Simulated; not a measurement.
# Hg2Sb4S8, a composed functional: a self-consistent calculation at fixed positions

Program: an electronic-structure code (development build), plane waves with its own PAW datasets. The cell is a known structure type with other elements put in, at an estimated volume. It was generated, and needn't be a real material.

## Input

Lengths are in Å, energies in eV and positions fractional. Keys for the starting density, mixing and convergence are left out.

```yaml
crystal:
  lattice:
    - [0.0, 4.000811, 0.0]
    - [6.981711, -2.000406, 0.0]
    - [-0.452269, 2.000406, -12.141722]
  atoms:
    - { symbol: Hg, position: [0.0, 0.0, 0.0] }
    - { symbol: Hg, position: [0.0, 0.5, 0.5] }
    - { symbol: Sb, position: [0.226, 0.0841, 0.6321] }
    - { symbol: Sb, position: [0.774, 0.9159, 0.3679] }
    - { symbol: Sb, position: [0.3499, 0.5619, 0.8621] }
    - { symbol: Sb, position: [0.6501, 0.4381, 0.1379] }
    - { symbol: S, position: [0.6859, 0.307, 0.9352] }
    - { symbol: S, position: [0.3141, 0.693, 0.0648] }
    - { symbol: S, position: [0.9991, 0.8281, 0.8299] }
    - { symbol: S, position: [0.0009, 0.1719, 0.1701] }
    - { symbol: S, position: [0.6244, 0.8208, 0.572] }
    - { symbol: S, position: [0.3756, 0.1792, 0.428] }
    - { symbol: S, position: [0.8432, 0.3621, 0.6757] }
    - { symbol: S, position: [0.1568, 0.6379, 0.3243] }
kpoints:
  mp_grid: { grid: [5, 3, 2], shift: [0.5, 0.5, 0.5] }
magnetization:
  spin_polarized: false
scf:
  occupations: { method: fermi_dirac }
  lower_state_search: "off"
hamiltonian:
  pseudopotentials: { kind: paw }
  xc: { exchange: r2scan, correlation: pbe }
basis:
  ecutwfc: 500
```

## Result

- Free energy: -60897.5084 eV per cell, -4349.8220 eV per atom (its zero depends on the PAW datasets)
- Energy extrapolated to zero smearing: -60897.5083 eV per cell
- Valence electrons: 148
- k-points at the start of the run: 15
- Spin: not polarised

Electrons near each atom are the smooth valence density's integral over a sphere (radii in Å: Hg 1.40, Sb 1.40, S 1.32). The spheres may overlap, only waves up to 11 Å⁻¹ are summed, and the values aren't ionic charges.

| Atom | Electrons |
|---|---|
| Hg 1 | 18.64 |
| Hg 2 | 18.62 |
| Sb 3 | 12.78 |
| Sb 4 | 12.78 |
| Sb 5 | 12.77 |
| Sb 6 | 12.77 |
| S 7 | 5.28 |
| S 8 | 5.28 |
| S 9 | 5.36 |
| S 10 | 5.36 |
| S 11 | 5.28 |
| S 12 | 5.28 |
| S 13 | 5.32 |
| S 14 | 5.32 |

Long-wave Fourier components of the smooth valence density, as its integral over the cell times exp(-iG·r), in electrons:

| h k l | d, Å | Re | Im |
|---|---|---|---|
| 0 0 1 | 12.142 | -0.20 | 0.00 |
| 0 1 0 | 6.977 | -2.67 | 0.00 |
| 0 1 -1 | 6.149 | 2.22 | 0.00 |
| 0 0 2 | 6.071 | 30.4 | 0.00 |
| 0 1 1 | 5.954 | 4.15 | 0.00 |
| 0 1 -2 | 4.667 | 22.9 | 0.00 |
| 0 1 2 | 4.498 | -16.5 | 0.00 |
| 0 0 3 | 4.047 | -0.32 | 0.00 |
| 1 -1 1 | 3.804 | 23.6 | 0.00 |
| 1 0 0 | 3.804 | 23.6 | 0.00 |
| 1 -1 0 | 3.792 | 11.3 | 0.00 |
| 1 0 1 | 3.792 | 11.3 | 0.00 |
| 0 1 -3 | 3.559 | 46.9 | 0.00 |
| 0 2 0 | 3.488 | 37.7 | 0.00 |

This state isn't known to be the ground state.
